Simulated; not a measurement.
# Al3CrO, PBE0: a self-consistent calculation at fixed positions

Program: an electronic-structure code (development build), plane waves with its own PAW datasets. The cell is a known structure type with other elements put in, at an estimated volume. It was generated, and needn't be a real material.

## Input

Lengths are in Å, energies in eV and positions fractional. Keys for the starting density, mixing and convergence are left out.

```yaml
crystal:
  lattice:
    - [3.9802663, 0.0, 0.0]
    - [0.0, 3.9802663, 0.0]
    - [0.0, 0.0, 3.9802663]
  atoms:
    - { symbol: Al, position: [0.0, 0.5, 0.5] }
    - { symbol: Al, position: [0.5, 0.0, 0.5] }
    - { symbol: Al, position: [0.5, 0.5, 0.0] }
    - { symbol: Cr, position: [0.0, 0.0, 0.0], spin: 3.0 }
    - { symbol: O, position: [0.5, 0.5, 0.5] }
kpoints:
  mp_grid: { grid: [5, 5, 5], shift: [0, 0, 0] }
magnetization:
  spin_polarized: true
scf:
  occupations: { method: gaussian, width: 0.0177 }
hamiltonian:
  pseudopotentials: { kind: paw }
  xc: pbe0
basis:
  ecutwfc: 420
```

## Result

- Free energy: -5557.5594 eV per cell, -1111.5119 eV per atom (its zero depends on the PAW datasets)
- Energy extrapolated to zero smearing: -5557.5592 eV per cell
- Valence electrons: 29
- k-points at the start of the run: 10
- Spin: collinear
- Total spin moment of the cell: about 2.8 μB

Electrons near each atom are the smooth valence density's integral over a sphere (radii in Å: Al 1.40, Cr 1.40, O 0.95). The spheres may overlap, only waves up to 11 Å⁻¹ are summed, and the values aren't ionic charges. The spin moments are the program's own, from other spheres that don't overlap.

| Atom | Electrons | Spin moment, μB |
|---|---|---|
| Al 1 | 2.58 | -0.05 |
| Al 2 | 2.58 | -0.05 |
| Al 3 | 2.58 | -0.05 |
| Cr 4 | 13.33 | 3.19 |
| O 5 | 5.97 | -0.06 |

Long-wave Fourier components of the smooth valence density, as its integral over the cell times exp(-iG·r), in electrons:

| h k l | d, Å | Re | Im |
|---|---|---|---|
| 0 0 1 | 3.980 | 4.93 | 0.00 |
| 0 1 0 | 3.980 | 4.93 | 0.00 |
| 1 0 0 | 3.980 | 4.93 | 0.00 |
| 0 1 1 | 2.814 | 12.8 | 0.00 |
| 0 1 -1 | 2.814 | 12.8 | 0.00 |
| 1 0 1 | 2.814 | 12.8 | 0.00 |
| 1 0 -1 | 2.814 | 12.8 | 0.00 |
| 1 1 0 | 2.814 | 12.8 | 0.00 |
| 1 -1 0 | 2.814 | 12.8 | 0.00 |
| 1 1 1 | 2.298 | 3.85 | 0.00 |
| 1 1 -1 | 2.298 | 3.85 | 0.00 |
| 1 -1 1 | 2.298 | 3.85 | 0.00 |
| 1 -1 -1 | 2.298 | 3.85 | 0.00 |
| 0 0 2 | 1.990 | 9.32 | 0.00 |

This state isn't known to be the ground state. A hybrid can settle in a wrong state on a partly filled d or f shell, so these values are doubtful.
